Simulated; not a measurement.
# TiP, PBE +U: a self-consistent calculation at fixed positions

Program: an electronic-structure code (development build), plane waves with its own PAW datasets. The cell is a known structure type with other elements put in, at an estimated volume. It was generated, and needn't be a real material.

## Input

Lengths are in Å, energies in eV and positions fractional. Keys for the starting density, mixing and convergence are left out.

```yaml
crystal:
  lattice:
    - [0.0, 2.72600568, 2.72600568]
    - [2.72600568, 0.0, 2.72600568]
    - [2.72600568, 2.72600568, 0.0]
  atoms:
    - { symbol: Ti, position: [0.0, 0.0, 0.0], spin: 1.0 }
    - { symbol: P, position: [0.25, 0.25, 0.25] }
kpoints:
  mp_grid: { grid: [6, 6, 6], shift: [0.0, 0.0, 0.0] }
magnetization:
  spin_polarized: true
scf:
  occupations: { method: fermi_dirac, width: 0.0548 }
hamiltonian:
  pseudopotentials: { kind: paw }
  xc: pbe
  hubbard:
    projectors: all-electron-ortho-atomic
    sites: [{ species: Ti, l: d, u_eff: 4.86 }]
basis:
  ecutwfc: 420
```

## Result

- Free energy: -3252.1297 eV per cell, -1626.0648 eV per atom (its zero depends on the PAW datasets)
- Energy extrapolated to zero smearing: -3252.1289 eV per cell
- Valence electrons: 17
- k-points at the start of the run: 112 (the crystal's symmetry wasn't imposed)
- Spin: collinear
- Total spin moment of the cell: about 1.0 μB

Electrons near each atom are the smooth valence density's integral over a sphere (radii in Å: Ti 1.40, P 1.39). The spheres may overlap, only waves up to 11 Å⁻¹ are summed, and the values aren't ionic charges. The spin moments are the program's own, from other spheres that don't overlap.

| Atom | Electrons | Spin moment, μB |
|---|---|---|
| Ti 1 | 11.03 | 0.91 |
| P 2 | 4.99 | -0.12 |

Eigenvalues of the Hubbard occupation matrices (spin up; spin down):

- Ti 1 3d: 0.08 0.22 0.23 0.49 0.90; 0.06 0.08 0.18 0.18 0.18

Long-wave Fourier components of the smooth valence density, as its integral over the cell times exp(-iG·r), in electrons:

| h k l | d, Å | Re | Im |
|---|---|---|---|
| 0 0 1 | 3.148 | 7.49 | -2.14 |
| 0 1 0 | 3.148 | 7.49 | -2.14 |
| 1 0 0 | 3.148 | 7.49 | -2.14 |
| 1 1 1 | 3.148 | 7.49 | 2.14 |
| 0 1 1 | 2.726 | 5.30 | 0.00 |
| 1 0 1 | 2.726 | 5.18 | 0.00 |
| 1 1 0 | 2.726 | 5.30 | 0.00 |
| 0 1 -1 | 1.928 | 4.80 | 0.00 |
| 1 0 -1 | 1.928 | 4.98 | 0.00 |
| 1 1 2 | 1.928 | 4.80 | 0.00 |
| 1 2 1 | 1.928 | 4.97 | 0.00 |
| 1 -1 0 | 1.928 | 4.80 | 0.00 |
| 2 1 1 | 1.928 | 4.80 | 0.00 |
| 0 1 2 | 1.644 | 3.63 | -0.17 |

This state isn't known to be the ground state.
